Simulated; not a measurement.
# TeCrF4, HSE06: a self-consistent calculation at fixed positions

Program: an electronic-structure code (development build), plane waves with its own PAW datasets. The cell is a known structure type with other elements put in, at an estimated volume. It was generated, and needn't be a real material.

## Input

Lengths are in Å, energies in eV and positions fractional. Keys for the starting density, mixing and convergence are left out.

```yaml
crystal:
  lattice:
    - [3.61766677, 0.0, 0.0]
    - [0.0, 3.61766677, 0.0]
    - [0.0, 0.0, 6.38352867]
  atoms:
    - { symbol: Te, position: [0.0, 0.0, 0.0] }
    - { symbol: Cr, position: [0.5, 0.5, 0.5], spin: 2.1 }
    - { symbol: F, position: [0.5, 0.0, 0.5] }
    - { symbol: F, position: [0.0, 0.5, 0.5] }
    - { symbol: F, position: [0.5, 0.5, 0.215] }
    - { symbol: F, position: [0.5, 0.5, 0.785] }
  symmetry: { detect: false, time_reversal: true }
kpoints:
  mp_grid: { grid: [2, 2, 1], shift: [0, 0, 0] }
magnetization:
  spin_polarized: true
scf:
  occupations: { method: gaussian, width: 0.028 }
hamiltonian:
  pseudopotentials: { kind: paw }
  xc: hse06
basis:
  ecutwfc: 420
```

## Result

The hybrid ran on the mesh above. Its free energy and density were then corrected to a 5×5×3 mesh, by adding the change that a PBE run showed between the two meshes.

- Free energy: -13593.8099 eV per cell, -2265.6350 eV per atom (its zero depends on the PAW datasets)
- Valence electrons: 58
- k-points at the start of the run: 4
- Spin: collinear
- Total spin moment of the cell: about 2.5 μB

Electrons near each atom are the smooth valence density's integral over a sphere (radii in Å: Te 1.40, Cr 1.40, F 0.96). The spheres may overlap, only waves up to 11 Å⁻¹ are summed, and the values aren't ionic charges. The spin moments are the program's own, from other spheres that don't overlap.

| Atom | Electrons | Spin moment, μB |
|---|---|---|
| Te 1 | 13.58 | -0.54 |
| Cr 2 | 15.50 | 2.29 |
| F 3 | 6.89 | 0.04 |
| F 4 | 6.89 | 0.04 |
| F 5 | 6.79 | -0.02 |
| F 6 | 6.79 | -0.02 |

Long-wave Fourier components of the smooth valence density, as its integral over the cell times exp(-iG·r), in electrons:

| h k l | d, Å | Re | Im |
|---|---|---|---|
| 0 0 1 | 6.383 | -9.03 | 0.00 |
| 0 1 0 | 3.618 | -11.6 | 0.00 |
| 1 0 0 | 3.618 | -11.6 | 0.00 |
| 0 0 2 | 3.192 | 20.4 | 0.00 |
| 0 1 1 | 3.147 | 16.6 | 0.00 |
| 0 1 -1 | 3.147 | 16.6 | 0.00 |
| 1 0 1 | 3.147 | 16.6 | 0.00 |
| 1 0 -1 | 3.147 | 16.6 | 0.00 |
| 1 1 0 | 2.558 | 16.2 | 0.00 |
| 1 -1 0 | 2.558 | 16.2 | 0.00 |
| 0 1 2 | 2.393 | 8.33 | 0.00 |
| 0 1 -2 | 2.393 | 8.33 | 0.00 |
| 1 0 2 | 2.393 | 8.33 | 0.00 |
| 1 0 -2 | 2.393 | 8.33 | 0.00 |

This state isn't known to be the ground state. A hybrid can settle in a wrong state on a partly filled d or f shell, so these values are doubtful.
